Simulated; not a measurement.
# P2Se2Sc2, a composed functional: a self-consistent calculation at fixed positions

Program: an electronic-structure code (development build), plane waves with its own PAW datasets. The cell is a known structure type with other elements put in, then strained and with its atoms displaced. It was generated, and needn't be a real material.

## Input

Lengths are in Å, energies in eV and positions fractional. Keys for the starting density, mixing and convergence are left out.

```yaml
crystal:
  lattice:
    - [0.010875, 3.92308, 0.02934]
    - [3.966537, 0.010875, -0.030528]
    - [2.052092, 1.906057, -8.181708]
  atoms:
    - { symbol: P, position: [0.501599, 0.995483, 0.005405] }
    - { symbol: P, position: [0.002113, 0.503887, 0.995349] }
    - { symbol: Se, position: [0.298676, 0.328649, 0.368587] }
    - { symbol: Se, position: [0.682961, 0.673123, 0.621331] }
    - { symbol: Sc, position: [0.124671, 0.107884, 0.75756] }
    - { symbol: Sc, position: [0.894152, 0.899554, 0.211886] }
kpoints:
  mp_grid: { grid: [5, 5, 3], shift: [0.0, 0.0, 0.5] }
magnetization:
  spin_polarized: false
scf:
  occupations: { method: fermi_dirac }
  lower_state_search: "off"
hamiltonian:
  pseudopotentials: { kind: paw }
  xc: { exchange: r2scan, correlation: pbe }
basis:
  ecutwfc: 500
```

## Result

- Free energy: -16761.0109 eV per cell, -2793.5018 eV per atom (its zero depends on the PAW datasets)
- Energy extrapolated to zero smearing: -16760.9575 eV per cell
- Valence electrons: 64
- k-points at the start of the run: 38
- Spin: not polarised

Electrons near each atom are the smooth valence density's integral over a sphere (radii in Å: P 1.39, Se 1.40, Sc 1.40). The spheres may overlap, only waves up to 11 Å⁻¹ are summed, and the values aren't ionic charges.

| Atom | Electrons |
|---|---|
| P 1 | 4.46 |
| P 2 | 4.44 |
| Se 3 | 14.91 |
| Se 4 | 14.93 |
| Sc 5 | 9.28 |
| Sc 6 | 9.45 |

Long-wave Fourier components of the smooth valence density, as its integral over the cell times exp(-iG·r), in electrons:

| h k l | d, Å | Re | Im |
|---|---|---|---|
| 0 0 1 | 8.180 | -9.68 | -0.44 |
| 0 0 2 | 4.090 | -9.38 | -2.92 |
| 0 1 1 | 3.868 | 3.14 | 0.54 |
| 0 1 0 | 3.841 | 0.07 | -0.05 |
| 1 0 0 | 3.828 | 2.24 | -1.18 |
| 1 0 1 | 3.802 | 0.93 | -0.37 |
| 0 1 2 | 3.231 | 12.8 | -0.32 |
| 1 0 -1 | 3.207 | 13.8 | 1.57 |
| 0 1 -1 | 3.184 | 15.5 | 0.22 |
| 1 0 2 | 3.162 | 14.4 | 1.88 |
| 1 1 1 | 2.797 | 29.2 | 1.93 |
| 1 -1 0 | 2.781 | 29.0 | 0.90 |
| 0 0 3 | 2.727 | 12.5 | -0.03 |
| 1 -1 -1 | 2.651 | -17.4 | -0.56 |

This state isn't known to be the ground state.
